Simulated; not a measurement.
# O8Re2Bi2Ga, a composed functional: a self-consistent calculation at fixed positions

Program: an electronic-structure code (development build), plane waves with its own PAW datasets. The cell is a crystal's, with a point defect. It was generated, and needn't be a real material.

## Input

Lengths are in Å, energies in eV and positions fractional. Keys for the starting density, mixing and convergence are left out.

```yaml
crystal:
  lattice:
    - [4.000149, -0.065402, 0.051149]
    - [2.127113, -7.894098, 0.018402]
    - [-0.073732, -0.005323, -5.862048]
  atoms:
    - { symbol: O, position: [0.153465, 0.640689, 0.519492] }
    - { symbol: O, position: [0.824295, 0.371156, 0.013912] }
    - { symbol: O, position: [0.855616, 0.362835, 0.508852] }
    - { symbol: O, position: [0.205941, 0.623791, 0.954987] }
    - { symbol: Re, position: [0.11764, 0.836448, 0.757022] }
    - { symbol: Re, position: [0.928208, 0.172465, 0.249741] }
    - { symbol: Bi, position: [0.304066, 0.376854, 0.758042] }
    - { symbol: Bi, position: [0.710594, 0.611409, 0.22462] }
    - { symbol: O, position: [0.613512, 0.821662, 0.763009] }
    - { symbol: O, position: [0.402625, 0.19226, 0.235165] }
    - { symbol: O, position: [0.024471, 0.002001, 0.99335] }
    - { symbol: O, position: [0.994461, 0.007507, 0.496005] }
    - { symbol: Ga, position: [0.55383, 0.963248, 0.116352] }
kpoints:
  mp_grid: { grid: [5, 3, 3], shift: [0.5, 0.5, 0.5] }
magnetization:
  spin_polarized: false
scf:
  occupations: { method: fermi_dirac }
  lower_state_search: "off"
hamiltonian:
  pseudopotentials: { kind: paw }
  xc: { exchange: r2scan, correlation: pbesol }
basis:
  ecutwfc: 500
```

## Result

- Free energy: -54987.7897 eV per cell, -4229.8300 eV per atom (its zero depends on the PAW datasets)
- Energy extrapolated to zero smearing: -54987.6906 eV per cell
- Valence electrons: 121
- k-points at the start of the run: 23
- Spin: not polarised

Electrons near each atom are the smooth valence density's integral over a sphere (radii in Å: O 0.95, Re 1.40, Bi 1.40, Ga 1.40). The spheres may overlap, only waves up to 11 Å⁻¹ are summed, and the values aren't ionic charges.

| Atom | Electrons |
|---|---|
| O 1 | 5.62 |
| O 2 | 5.72 |
| O 3 | 5.65 |
| O 4 | 5.71 |
| Re 5 | 14.01 |
| Re 6 | 14.05 |
| Bi 7 | 12.49 |
| Bi 8 | 12.51 |
| O 9 | 5.74 |
| O 10 | 5.82 |
| O 11 | 5.87 |
| O 12 | 5.69 |
| Ga 13 | 12.35 |

Long-wave Fourier components of the smooth valence density, as its integral over the cell times exp(-iG·r), in electrons:

| h k l | d, Å | Re | Im |
|---|---|---|---|
| 0 1 0 | 7.858 | 5.87 | 1.14 |
| 0 0 1 | 5.861 | 12.3 | -5.47 |
| 0 1 1 | 4.704 | -8.44 | -4.14 |
| 0 1 -1 | 4.692 | 20.9 | 9.77 |
| 0 2 0 | 3.929 | 1.72 | 5.43 |
| 1 1 0 | 3.905 | 7.03 | -2.55 |
| 1 0 0 | 3.845 | 12.9 | 0.71 |
| 1 1 -1 | 3.286 | 13.1 | -9.08 |
| 0 2 1 | 3.267 | -26.4 | -2.36 |
| 0 2 -1 | 3.260 | 40.6 | 8.54 |
| 1 0 -1 | 3.252 | -33.7 | -2.70 |
| 1 2 0 | 3.229 | 0.01 | -1.34 |
| 1 1 1 | 3.214 | -25.8 | 7.11 |
| 1 0 1 | 3.178 | 13.9 | 6.83 |

This state isn't known to be the ground state.
